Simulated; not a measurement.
# Sn2P4S4C4, r2SCAN: a self-consistent calculation at fixed positions

Program: an electronic-structure code (development build), plane waves with its own PAW datasets. The cell is disordered. It was generated, and needn't be a real material.

## Input

Lengths are in Å, energies in eV and positions fractional. Keys for the starting density, mixing and convergence are left out.

```yaml
crystal:
  lattice:
    - [6.879904, -0.196788, -2.328842]
    - [0.287815, 6.350072, 1.216041]
    - [1.01506, 1.003749, 7.381532]
  atoms:
    - { symbol: Sn, position: [0.78392, 0.825221, 0.109434] }
    - { symbol: Sn, position: [0.68389, 0.36866, 0.96099] }
    - { symbol: P, position: [0.38368, 0.522217, 0.144675] }
    - { symbol: P, position: [0.951252, 0.161439, 0.769616] }
    - { symbol: P, position: [0.033273, 0.668509, 0.869799] }
    - { symbol: P, position: [0.326399, 0.283551, 0.532626] }
    - { symbol: S, position: [0.609145, 0.934805, 0.669132] }
    - { symbol: S, position: [0.753959, 0.606368, 0.54329] }
    - { symbol: C, position: [0.320008, 0.797978, 0.325357] }
    - { symbol: C, position: [0.272244, 0.374569, 0.843739] }
    - { symbol: C, position: [0.40576, 0.003934, 0.910571] }
    - { symbol: C, position: [0.155112, 0.890871, 0.546123] }
    - { symbol: S, position: [0.927504, 0.353067, 0.36265] }
    - { symbol: S, position: [0.119334, 0.166314, 0.149943] }
kpoints:
  mp_grid: { grid: [3, 3, 3], shift: [0.0, 0.5, 0.0] }
magnetization:
  spin_polarized: false
scf:
  occupations: { method: fermi_dirac }
  lower_state_search: "off"
hamiltonian:
  pseudopotentials: { kind: paw }
  xc: r2scan
basis:
  ecutwfc: 500
```

## Result

- Free energy: -19710.7871 eV per cell, -1407.9134 eV per atom (its zero depends on the PAW datasets)
- Energy extrapolated to zero smearing: -19710.6356 eV per cell
- Valence electrons: 88
- k-points at the start of the run: 14
- Spin: not polarised

Electrons near each atom are the smooth valence density's integral over a sphere (radii in Å: Sn 1.40, P 1.39, S 1.32, C 1.06). The spheres may overlap, only waves up to 11 Å⁻¹ are summed, and the values aren't ionic charges.

| Atom | Electrons |
|---|---|
| Sn 1 | 11.89 |
| Sn 2 | 11.90 |
| P 3 | 3.83 |
| P 4 | 3.77 |
| P 5 | 3.81 |
| P 6 | 3.70 |
| S 7 | 4.89 |
| S 8 | 4.92 |
| C 9 | 2.88 |
| C 10 | 2.99 |
| C 11 | 2.93 |
| C 12 | 2.88 |
| S 13 | 4.93 |
| S 14 | 4.90 |

Long-wave Fourier components of the smooth valence density, as its integral over the cell times exp(-iG·r), in electrons:

| h k l | d, Å | Re | Im |
|---|---|---|---|
| 1 0 0 | 7.132 | 2.13 | 12.8 |
| 0 0 1 | 6.995 | 15.3 | 0.36 |
| 0 1 0 | 6.127 | -2.25 | -1.42 |
| 0 1 1 | 5.574 | 3.40 | -2.49 |
| 1 0 -1 | 5.535 | -2.43 | 15.5 |
| 1 -1 -1 | 4.704 | -0.55 | 4.21 |
| 1 1 0 | 4.689 | -4.28 | -4.46 |
| 1 -1 0 | 4.607 | 7.11 | -3.85 |
| 1 0 1 | 4.585 | -2.56 | 6.83 |
| 1 1 1 | 4.135 | 0.91 | 6.80 |
| 0 1 -1 | 4.017 | -7.73 | -3.23 |
| 1 1 -1 | 3.692 | 5.93 | 5.82 |
| 0 1 2 | 3.567 | 5.34 | -11.7 |
| 2 0 0 | 3.566 | -16.1 | 0.47 |

This state isn't known to be the ground state.
